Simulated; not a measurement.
# NdBi2O4Br, PBE: a self-consistent calculation at fixed positions

Program: an electronic-structure code (development build), plane waves with its own PAW datasets. The cell matches entry 1526511 of the Crystallography Open Database, at 1.023 times its volume per atom.

## Input

Lengths are in Å, energies in eV and positions fractional. Keys for the starting density, mixing and convergence are left out.

```yaml
crystal:
  lattice:
    - [3.957893, 0.0, 0.0]
    - [0.0, 3.957893, 0.0]
    - [0.0, 0.0, 9.29034]
  atoms:
    - { symbol: Nd, position: [0.0, 0.0, 0.0] }
    - { symbol: Bi, position: [0.5, 0.5, 0.7242] }
    - { symbol: Bi, position: [0.5, 0.5, 0.2758] }
    - { symbol: O, position: [0.5, 0.0, 0.839] }
    - { symbol: O, position: [0.0, 0.5, 0.839] }
    - { symbol: O, position: [0.5, 0.0, 0.161] }
    - { symbol: O, position: [0.0, 0.5, 0.161] }
    - { symbol: Br, position: [0.0, 0.0, 0.5] }
kpoints:
  mp_grid: { grid: [5, 5, 2], shift: [0.0, 0.0, 0.0] }
magnetization:
  spin_polarized: false
scf:
  occupations: { method: fermi_dirac }
  lower_state_search: "off"
hamiltonian:
  pseudopotentials: { kind: paw }
  xc: pbe
basis:
  ecutwfc: 420
```

## Result

- Free energy: -37180.7446 eV per cell, -4647.5931 eV per atom (its zero depends on the PAW datasets)
- Energy extrapolated to zero smearing: -37180.4380 eV per cell
- Valence electrons: 75
- k-points at the start of the run: 12
- Spin: not polarised

Electrons near each atom are the smooth valence density's integral over a sphere (radii in Å: Nd 1.40, Bi 1.40, O 0.95, Br 1.40). The spheres may overlap, only waves up to 11 Å⁻¹ are summed, and the values aren't ionic charges.

| Atom | Electrons |
|---|---|
| Nd 1 | 11.49 |
| Bi 2 | 12.70 |
| Bi 3 | 12.70 |
| O 4 | 5.67 |
| O 5 | 5.67 |
| O 6 | 5.67 |
| O 7 | 5.67 |
| Br 8 | 6.06 |

Long-wave Fourier components of the smooth valence density, as its integral over the cell times exp(-iG·r), in electrons:

| h k l | d, Å | Re | Im |
|---|---|---|---|
| 0 0 1 | 9.290 | 14.2 | 0.00 |
| 0 0 2 | 4.645 | -15.6 | 0.00 |
| 0 1 0 | 3.958 | -6.75 | 0.00 |
| 1 0 0 | 3.958 | -6.75 | 0.00 |
| 0 1 1 | 3.641 | 7.36 | 0.00 |
| 0 1 -1 | 3.641 | 7.36 | 0.00 |
| 1 0 1 | 3.641 | 7.36 | 0.00 |
| 1 0 -1 | 3.641 | 7.36 | 0.00 |
| 0 0 3 | 3.097 | -7.00 | 0.00 |
| 0 1 2 | 3.013 | 24.4 | 0.00 |
| 0 1 -2 | 3.013 | 24.4 | 0.00 |
| 1 0 2 | 3.013 | 24.4 | 0.00 |
| 1 0 -2 | 3.013 | 24.4 | 0.00 |
| 1 1 0 | 2.799 | 5.73 | 0.00 |

This state isn't known to be the ground state.
